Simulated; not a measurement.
# Ca4Si4Mg4, r2SCAN: a self-consistent calculation at fixed positions

Program: an electronic-structure code (development build), plane waves with its own PAW datasets. The cell is a slab in vacuum. It was generated, and needn't be a real material.

## Input

Lengths are in Å, energies in eV and positions fractional. Keys for the starting density, mixing and convergence are left out.

```yaml
crystal:
  lattice:
    - [7.351275, 0.0, 0.0]
    - [-0.112403, -8.449078, 0.0]
    - [0.0, 0.0, 19.27388855]
  atoms:
    - { symbol: Ca, position: [0.018335, 0.678348, 0.44304381] }
    - { symbol: Ca, position: [0.458734, 0.188575, 0.55675683] }
    - { symbol: Ca, position: [0.505233, 0.807096, 0.45112266] }
    - { symbol: Ca, position: [0.969423, 0.315847, 0.55254731] }
    - { symbol: Si, position: [0.260163, 0.395733, 0.44101116] }
    - { symbol: Si, position: [0.222434, 0.889829, 0.55898884] }
    - { symbol: Si, position: [0.770522, 0.10815, 0.44869723] }
    - { symbol: Si, position: [0.719468, 0.602688, 0.55639967] }
    - { symbol: Mg, position: [0.136276, 0.067171, 0.44967622] }
    - { symbol: Mg, position: [0.342303, 0.559073, 0.5506716] }
    - { symbol: Mg, position: [0.659784, 0.449286, 0.44446395] }
    - { symbol: Mg, position: [0.851494, 0.933177, 0.54923534] }
kpoints:
  mp_grid: { grid: [3, 2, 1], shift: [0.5, 0.5, 0.0] }
magnetization:
  spin_polarized: false
scf:
  occupations: { method: fermi_dirac }
  lower_state_search: "off"
hamiltonian:
  pseudopotentials: { kind: paw }
  xc: r2scan
efield:
  axis: 3
  dipole_correction: true
basis:
  ecutwfc: 500
```

## Result

- Free energy: -17545.5246 eV per cell, -1462.1270 eV per atom (its zero depends on the PAW datasets)
- Energy extrapolated to zero smearing: -17545.4340 eV per cell
- Valence electrons: 96
- k-points at the start of the run: 3
- Spin: not polarised

Electrons near each atom are the smooth valence density's integral over a sphere (radii in Å: Ca 1.40, Si 1.40, Mg 1.40). The spheres may overlap, only waves up to 11 Å⁻¹ are summed, and the values aren't ionic charges.

| Atom | Electrons |
|---|---|
| Ca 1 | 8.39 |
| Ca 2 | 8.37 |
| Ca 3 | 8.40 |
| Ca 4 | 8.41 |
| Si 5 | 3.08 |
| Si 6 | 3.09 |
| Si 7 | 3.13 |
| Si 8 | 3.10 |
| Mg 9 | 8.92 |
| Mg 10 | 8.93 |
| Mg 11 | 8.89 |
| Mg 12 | 8.95 |

Long-wave Fourier components of the smooth valence density, as its integral over the cell times exp(-iG·r), in electrons:

| h k l | d, Å | Re | Im |
|---|---|---|---|
| 0 0 1 | 19.274 | -89.1 | -0.03 |
| 0 0 2 | 9.637 | 70.4 | 0.06 |
| 0 1 0 | 8.449 | -1.68 | 0.41 |
| 0 1 1 | 7.738 | 4.35 | 0.36 |
| 0 1 -1 | 7.738 | -1.59 | -1.27 |
| 1 0 0 | 7.351 | 1.75 | -0.78 |
| 1 0 1 | 6.868 | -1.10 | -0.01 |
| 1 0 -1 | 6.868 | -2.20 | 1.38 |
| 0 0 3 | 6.425 | -45.0 | -0.07 |
| 0 1 2 | 6.353 | -6.20 | -0.76 |
| 0 1 -2 | 6.353 | 5.02 | 1.90 |
| 1 0 2 | 5.845 | 0.42 | 0.73 |
| 1 0 -2 | 5.845 | 2.34 | -1.60 |
| 1 -1 0 | 5.582 | 8.21 | 0.42 |

This state isn't known to be the ground state.
